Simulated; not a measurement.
# PrNaCs2Cl6, PBE +U: a self-consistent calculation at fixed positions

Program: an electronic-structure code (development build), plane waves with its own PAW datasets. The cell is a known structure type with other elements put in, at an estimated volume. It was generated, and needn't be a real material.

## Input

Lengths are in Å, energies in eV and positions fractional. Keys for the starting density, mixing and convergence are left out.

```yaml
crystal:
  lattice:
    - [0.0, 5.41224783, 5.41224783]
    - [5.41224783, 0.0, 5.41224783]
    - [5.41224783, 5.41224783, 0.0]
  atoms:
    - { symbol: Pr, position: [0.0, 0.0, 0.0], spin: 2.0 }
    - { symbol: Na, position: [0.5, 0.5, 0.5] }
    - { symbol: Cs, position: [0.25, 0.25, 0.25] }
    - { symbol: Cs, position: [0.75, 0.75, 0.75] }
    - { symbol: Cl, position: [0.752205746, 0.247794254, 0.247794254] }
    - { symbol: Cl, position: [0.247794254, 0.752205746, 0.752205746] }
    - { symbol: Cl, position: [0.247794254, 0.752205746, 0.247794254] }
    - { symbol: Cl, position: [0.752205746, 0.247794254, 0.752205746] }
    - { symbol: Cl, position: [0.247794254, 0.247794254, 0.752205746] }
    - { symbol: Cl, position: [0.752205746, 0.752205746, 0.247794254] }
kpoints:
  mp_grid: { grid: [3, 3, 3], shift: [0.0, 0.0, 0.0] }
magnetization:
  spin_polarized: true
scf:
  occupations: { method: fermi_dirac, width: 0.0151 }
hamiltonian:
  pseudopotentials: { kind: paw }
  xc: pbe
  hubbard:
    projectors: all-electron-ortho-atomic
    sites: [{ species: Pr, l: f, u_eff: 7.11 }]
basis:
  ecutwfc: 420
```

## Result

- Free energy: -26259.9892 eV per cell, -2625.9989 eV per atom (its zero depends on the PAW datasets)
- Energy extrapolated to zero smearing: -26259.9892 eV per cell
- Valence electrons: 82
- k-points at the start of the run: 14 (the crystal's symmetry wasn't imposed)
- Spin: collinear
- Total spin moment of the cell: about 2.0 μB

Electrons near each atom are the smooth valence density's integral over a sphere (radii in Å: Pr 1.40, Na 1.40, Cs 1.40, Cl 1.28). The spheres may overlap, only waves up to 11 Å⁻¹ are summed, and the values aren't ionic charges. The spin moments are the program's own, from other spheres that don't overlap.

| Atom | Electrons | Spin moment, μB |
|---|---|---|
| Pr 1 | 10.37 | 1.95 |
| Na 2 | 8.30 | 0.00 |
| Cs 3 | 6.68 | 0.00 |
| Cs 4 | 6.68 | 0.00 |
| Cl 5 | 6.26 | 0.00 |
| Cl 6 | 6.26 | 0.00 |
| Cl 7 | 6.26 | -0.01 |
| Cl 8 | 6.26 | -0.01 |
| Cl 9 | 6.26 | -0.01 |
| Cl 10 | 6.26 | -0.01 |

Eigenvalues of the Hubbard occupation matrices (spin up; spin down):

- Pr 1 4f: 0.00 0.01 0.02 0.02 0.02 1.00 1.00; 0.00 0.00 0.00 0.01 0.01 0.01 0.01

Long-wave Fourier components of the smooth valence density, as its integral over the cell times exp(-iG·r), in electrons:

| h k l | d, Å | Re | Im |
|---|---|---|---|
| 0 0 1 | 6.250 | 2.58 | 0.00 |
| 0 1 0 | 6.250 | 2.58 | 0.00 |
| 1 0 0 | 6.250 | 2.58 | 0.00 |
| 1 1 1 | 6.250 | 2.58 | 0.00 |
| 0 1 1 | 5.412 | 16.7 | 0.00 |
| 1 0 1 | 5.412 | 16.7 | 0.00 |
| 1 1 0 | 5.412 | 16.7 | 0.00 |
| 0 1 -1 | 3.827 | 14.1 | 0.00 |
| 1 0 -1 | 3.827 | 14.0 | 0.00 |
| 1 1 2 | 3.827 | 14.0 | 0.00 |
| 1 2 1 | 3.827 | 14.0 | 0.00 |
| 1 -1 0 | 3.827 | 14.0 | 0.00 |
| 2 1 1 | 3.827 | 14.1 | 0.00 |
| 0 1 2 | 3.264 | -0.76 | 0.00 |

This state isn't known to be the ground state. An open f shell has many self-consistent states, and a run often ends in a higher one.
